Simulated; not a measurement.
# Tl4Pb2Hf2S8, a composed functional: a self-consistent calculation at fixed positions

Program: an electronic-structure code (development build), plane waves with its own PAW datasets. The cell matches entry 4337051 of the Crystallography Open Database, at 1.040 times its volume per atom.

## Input

Lengths are in Å, energies in eV and positions fractional. Keys for the starting density, mixing and convergence are left out.

```yaml
crystal:
  lattice:
    - [0.0, 8.334505, 0.0]
    - [7.837251, -4.167252, 0.0]
    - [2.24332, 0.0, -6.418486]
  atoms:
    - { symbol: Tl, position: [0.62371, 0.49846, 0.76947] }
    - { symbol: Tl, position: [0.12525, 0.50154, 0.73053] }
    - { symbol: Tl, position: [0.37629, 0.50154, 0.23053] }
    - { symbol: Tl, position: [0.87475, 0.49846, 0.26947] }
    - { symbol: Pb, position: [0.62321, 0.0, 0.75] }
    - { symbol: Pb, position: [0.37679, 0.0, 0.25] }
    - { symbol: Hf, position: [0.12089, 0.0, 0.75] }
    - { symbol: Hf, position: [0.87911, 0.0, 0.25] }
    - { symbol: S, position: [0.1977, 0.1916, 0.9972] }
    - { symbol: S, position: [0.0061, 0.8084, 0.5028] }
    - { symbol: S, position: [0.8023, 0.8084, 0.0028] }
    - { symbol: S, position: [0.9939, 0.1916, 0.4972] }
    - { symbol: S, position: [0.4434, 0.2138, 0.5362] }
    - { symbol: S, position: [0.2296, 0.7862, 0.9638] }
    - { symbol: S, position: [0.5566, 0.7862, 0.4638] }
    - { symbol: S, position: [0.7704, 0.2138, 0.0362] }
kpoints:
  mp_grid: { grid: [3, 3, 3], shift: [0.0, 0.0, 0.5] }
magnetization:
  spin_polarized: false
scf:
  occupations: { method: cold, width: 0.0337 }
  lower_state_search: "off"
hamiltonian:
  pseudopotentials: { kind: paw }
  xc: { exchange: rpw86, correlation: pbe }
basis:
  ecutwfc: 420
```

## Result

- Free energy: -109019.2958 eV per cell, -6813.7060 eV per atom (its zero depends on the PAW datasets)
- Energy extrapolated to zero smearing: -109019.2958 eV per cell
- Valence electrons: 180
- k-points at the start of the run: 10
- Spin: not polarised

Electrons near each atom are the smooth valence density's integral over a sphere (radii in Å: Tl 1.40, Pb 1.40, Hf 1.40, S 1.32). The spheres may overlap, only waves up to 11 Å⁻¹ are summed, and the values aren't ionic charges.

| Atom | Electrons |
|---|---|
| Tl 1 | 11.15 |
| Tl 2 | 11.15 |
| Tl 3 | 11.15 |
| Tl 4 | 11.15 |
| Pb 5 | 11.84 |
| Pb 6 | 11.84 |
| Hf 7 | 23.83 |
| Hf 8 | 23.83 |
| S 9 | 5.38 |
| S 10 | 5.38 |
| S 11 | 5.38 |
| S 12 | 5.38 |
| S 13 | 5.31 |
| S 14 | 5.31 |
| S 15 | 5.31 |
| S 16 | 5.31 |

Long-wave Fourier components of the smooth valence density, as its integral over the cell times exp(-iG·r), in electrons:

| h k l | d, Å | Re | Im |
|---|---|---|---|
| 0 1 0 | 7.398 | 38.9 | 0.00 |
| 1 0 0 | 7.262 | 22.3 | 0.00 |
| 1 -1 0 | 7.262 | 22.3 | 0.00 |
| 1 0 1 | 5.249 | 18.2 | 0.00 |
| 1 -1 -1 | 5.249 | -18.2 | 0.00 |
| 1 0 -1 | 4.464 | -17.9 | 0.00 |
| 1 -1 1 | 4.464 | 17.9 | 0.00 |
| 1 1 0 | 4.245 | 16.9 | 0.00 |
| 1 -2 0 | 4.245 | 16.9 | 0.00 |
| 2 -1 0 | 4.167 | -0.62 | 0.00 |
| 1 1 1 | 4.119 | 18.8 | 0.00 |
| 1 -2 -1 | 4.119 | -18.8 | 0.00 |
| 0 2 0 | 3.699 | 66.5 | 0.00 |
| 2 0 0 | 3.631 | 2.53 | 0.00 |

This state isn't known to be the ground state.
